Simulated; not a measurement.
# S4MnAl2, r2SCAN +U: a self-consistent calculation at fixed positions

Program: an electronic-structure code (development build), plane waves with its own PAW datasets. The cell is a known structure type with other elements put in, at an estimated volume. It was generated, and needn't be a real material. It carries a charge of -1 e.

## Input

Lengths are in Å, energies in eV and positions fractional. Keys for the starting density, mixing and convergence are left out.

```yaml
crystal:
  lattice:
    - [0.0, 5.45209928, 0.0]
    - [5.45209928, 0.0, 0.0]
    - [2.72604964, 2.72604964, -5.05622355]
  atoms:
    - { symbol: S, position: [0.37, 0.38, 0.74], spin: 0.6 }
    - { symbol: S, position: [0.62, 0.11, 0.26], spin: 0.6 }
    - { symbol: S, position: [0.89, 0.88, 0.74], spin: 0.6 }
    - { symbol: S, position: [0.12, 0.63, 0.26], spin: 0.6 }
    - { symbol: Mn, position: [0.5, 0.5, 0.0], spin: 2.0 }
    - { symbol: Al, position: [0.75, 0.25, 0.5], spin: 0.6 }
    - { symbol: Al, position: [0.0, 0.0, 0.0], spin: 0.6 }
kpoints:
  mp_grid: { grid: [4, 4, 4], shift: [0.0, 0.0, 0.5] }
magnetization:
  spin_polarized: true
scf:
  occupations: { method: fermi_dirac, width: 0.0135 }
  lower_state_search: "off"
hamiltonian:
  pseudopotentials: { kind: paw }
  xc: r2scan
  hubbard:
    projectors: all-electron-ortho-atomic
    sites: [{ species: Mn, l: d, u: 3.25, j: 0.57 }]
total_charge: -1
basis:
  ecutwfc: 500
```

## Result

- Free energy: -8608.2207 eV per cell, -1229.7458 eV per atom (its zero depends on the PAW datasets)
- Valence electrons: 46
- Spin: collinear
- Total spin moment of the cell: about 4.0 μB

Electrons near each atom are the smooth valence density's integral over a sphere (radii in Å: S 1.32, Mn 1.40, Al 1.40). The spheres may overlap, only waves up to 11 Å⁻¹ are summed, and the values aren't ionic charges. The spin moments are the program's own, from other spheres that don't overlap.

| Atom | Electrons | Spin moment, μB |
|---|---|---|
| S 1 | 5.54 | 0.01 |
| S 2 | 5.54 | 0.01 |
| S 3 | 5.54 | 0.01 |
| S 4 | 5.54 | 0.01 |
| Mn 5 | 14.51 | 3.42 |
| Al 6 | 2.36 | 0.01 |
| Al 7 | 2.41 | -0.01 |

Eigenvalues of the Hubbard occupation matrices (spin up; spin down):

- Mn 5 3d: 0.96 0.96 0.96 0.97 0.99; 0.03 0.05 0.05 0.08 0.83

Long-wave Fourier components of the smooth valence density, as the integral over the cell of the density times exp(-iG·r), in electrons:

| h k l | d, Å | Re | Im |
|---|---|---|---|
| 0 0 1 | 5.056 | 11.8 | 0.00 |
| 0 1 0 | 4.799 | -10.9 | -1.00 |
| 0 1 1 | 4.799 | -10.9 | 1.00 |
| 1 0 0 | 4.799 | -10.9 | 1.00 |
| 1 0 1 | 4.799 | -10.9 | -1.00 |
| 1 1 1 | 3.855 | 11.9 | 0.00 |
| 1 -1 0 | 3.855 | 11.9 | 0.00 |
| 1 1 0 | 3.066 | 11.6 | 11.2 |
| 1 1 2 | 3.066 | 11.6 | -11.2 |
| 1 -1 1 | 3.066 | 11.6 | 11.2 |
| 1 -1 -1 | 3.066 | 11.6 | -11.2 |
| 0 1 2 | 2.867 | -10.1 | -0.41 |
| 0 1 -1 | 2.867 | -10.1 | 0.41 |
| 1 0 2 | 2.867 | -10.1 | 0.41 |

This state isn't known to be the ground state.
